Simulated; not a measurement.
# F10As2, PBE: a self-consistent calculation at fixed positions

Program: an electronic-structure code (development build), plane waves with its own PAW datasets. The cell matches entry 1540289 of the Crystallography Open Database, at 1.024 times its volume per atom.

## Input

Lengths are in Å, energies in eV and positions fractional. Keys for the starting density, mixing and convergence are left out.

```yaml
crystal:
  lattice:
    - [2.908919, 5.038394, 0.0]
    - [-2.908919, 5.038394, 0.0]
    - [0.0, 0.0, 6.466057]
  atoms:
    - { symbol: F, position: [0.3333, 0.3334, 0.9853] }
    - { symbol: F, position: [0.6666, 0.6667, 0.4853] }
    - { symbol: F, position: [0.3333, 0.3334, 0.5147] }
    - { symbol: F, position: [0.6667, 0.6667, 0.0147] }
    - { symbol: F, position: [0.1681, 0.1681, 0.25] }
    - { symbol: F, position: [0.8319, 0.3362, 0.75] }
    - { symbol: F, position: [0.6638, 0.1681, 0.25] }
    - { symbol: F, position: [0.8319, 0.8319, 0.75] }
    - { symbol: F, position: [0.1681, 0.6638, 0.25] }
    - { symbol: F, position: [0.3362, 0.8319, 0.75] }
    - { symbol: As, position: [0.3333, 0.3334, 0.25] }
    - { symbol: As, position: [0.6666, 0.6667, 0.75] }
kpoints:
  mp_grid: { grid: [4, 4, 3], shift: [0.0, 0.0, 0.5] }
magnetization:
  spin_polarized: false
scf:
  occupations: { method: fermi_dirac, width: 0.0265 }
  lower_state_search: "off"
hamiltonian:
  pseudopotentials: { kind: paw }
  xc: pbe
total_charge: 1
basis:
  ecutwfc: 420
```

## Result

- Free energy: -17790.4564 eV per cell, -1482.5380 eV per atom (its zero depends on the PAW datasets)
- Energy extrapolated to zero smearing: -17790.4224 eV per cell
- Valence electrons: 99
- k-points at the start of the run: 26
- Spin: not polarised

Electrons near each atom are the smooth valence density's integral over a sphere (radii in Å: F 0.96, As 1.40). The spheres may overlap, only waves up to 11 Å⁻¹ are summed, and the values aren't ionic charges.

| Atom | Electrons |
|---|---|
| F 1 | 6.69 |
| F 2 | 6.69 |
| F 3 | 6.69 |
| F 4 | 6.69 |
| F 5 | 6.72 |
| F 6 | 6.72 |
| F 7 | 6.72 |
| F 8 | 6.72 |
| F 9 | 6.72 |
| F 10 | 6.72 |
| As 11 | 17.65 |
| As 12 | 17.65 |

Long-wave Fourier components of the smooth valence density, as its integral over the cell times exp(-iG·r), in electrons:

| h k l | d, Å | Re | Im |
|---|---|---|---|
| 0 1 0 | 5.038 | -18.9 | 0.01 |
| 1 0 0 | 5.038 | -18.9 | -0.01 |
| 1 1 0 | 5.038 | -18.9 | 0.00 |
| 0 1 1 | 3.974 | -28.1 | 0.01 |
| 0 1 -1 | 3.974 | 28.1 | -0.01 |
| 1 0 1 | 3.974 | -28.1 | 0.00 |
| 1 0 -1 | 3.974 | 28.1 | 0.01 |
| 1 1 1 | 3.974 | 28.1 | 0.00 |
| 1 1 -1 | 3.974 | -28.1 | 0.00 |
| 0 0 2 | 3.233 | -31.5 | 0.00 |
| 1 -1 0 | 2.909 | 29.6 | 0.02 |
| 1 2 0 | 2.909 | 29.6 | -0.02 |
| 2 1 0 | 2.909 | 29.6 | 0.01 |
| 0 1 2 | 2.721 | -5.59 | 0.00 |

This state isn't known to be the ground state.
